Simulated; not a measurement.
# P2Ni2Ba, a composed functional +U: a self-consistent calculation at fixed positions

Program: an electronic-structure code (development build), plane waves with its own PAW datasets. The cell is a known structure type with other elements put in, at an estimated volume. It was generated, and needn't be a real material.

## Input

Lengths are in Å, energies in eV and positions fractional. Keys for the starting density, mixing and convergence are left out.

```yaml
crystal:
  lattice:
    - [0.0, 3.988922, 0.0]
    - [3.988922, 0.0, 0.0]
    - [1.994461, 1.994461, -4.795721]
  atoms:
    - { symbol: P, position: [0.3748, 0.3748, 0.2504] }
    - { symbol: P, position: [0.6252, 0.6252, 0.7496] }
    - { symbol: Ni, position: [0.75, 0.25, 0.5] }
    - { symbol: Ni, position: [0.25, 0.75, 0.5] }
    - { symbol: Ba, position: [0.0, 0.0, 0.0] }
kpoints:
  mp_grid: { grid: [5, 5, 4], shift: [0.0, 0.0, 0.5] }
magnetization:
  spin_polarized: false
scf:
  occupations: { method: fermi_dirac }
  lower_state_search: "off"
hamiltonian:
  pseudopotentials: { kind: paw }
  xc: { exchange: slater, correlation: none }
  hubbard:
    projectors: all-electron-ortho-atomic
    sites: [{ species: Ni, l: d, u_eff: 2.13 }]
basis:
  ecutwfc: 420
```

## Result

- Free energy: -18435.2647 eV per cell, -3687.0529 eV per atom (its zero depends on the PAW datasets)
- Energy extrapolated to zero smearing: -18435.2141 eV per cell
- Valence electrons: 56
- k-points at the start of the run: 30
- Spin: not polarised

Electrons near each atom are the smooth valence density's integral over a sphere (radii in Å: P 1.39, Ni 1.38, Ba 1.40). The spheres may overlap, only waves up to 11 Å⁻¹ are summed, and the values aren't ionic charges.

| Atom | Electrons |
|---|---|
| P 1 | 4.82 |
| P 2 | 4.82 |
| Ni 3 | 17.96 |
| Ni 4 | 17.96 |
| Ba 5 | 7.63 |

Eigenvalues of the Hubbard occupation matrices (for one spin):

- Ni 3 3d: 0.89 0.89 0.89 0.91 0.92
- Ni 4 3d: 0.89 0.89 0.89 0.91 0.92

Long-wave Fourier components of the smooth valence density, as its integral over the cell times exp(-iG·r), in electrons:

| h k l | d, Å | Re | Im |
|---|---|---|---|
| 0 0 1 | 4.796 | -25.6 | 0.00 |
| 0 1 0 | 3.683 | 1.25 | 0.00 |
| 0 1 1 | 3.683 | 1.25 | 0.00 |
| 1 0 0 | 3.683 | 1.25 | 0.00 |
| 1 0 1 | 3.683 | 1.25 | 0.00 |
| 1 1 1 | 2.821 | -20.4 | 0.00 |
| 1 -1 0 | 2.821 | -20.4 | 0.00 |
| 0 1 2 | 2.495 | 3.72 | 0.00 |
| 0 1 -1 | 2.495 | 3.72 | 0.00 |
| 1 0 2 | 2.495 | 3.72 | 0.00 |
| 1 0 -1 | 2.495 | 3.72 | 0.00 |
| 1 1 0 | 2.431 | 26.3 | 0.00 |
| 1 1 2 | 2.431 | 26.3 | 0.00 |
| 1 -1 1 | 2.431 | 26.3 | 0.00 |

This state isn't known to be the ground state.
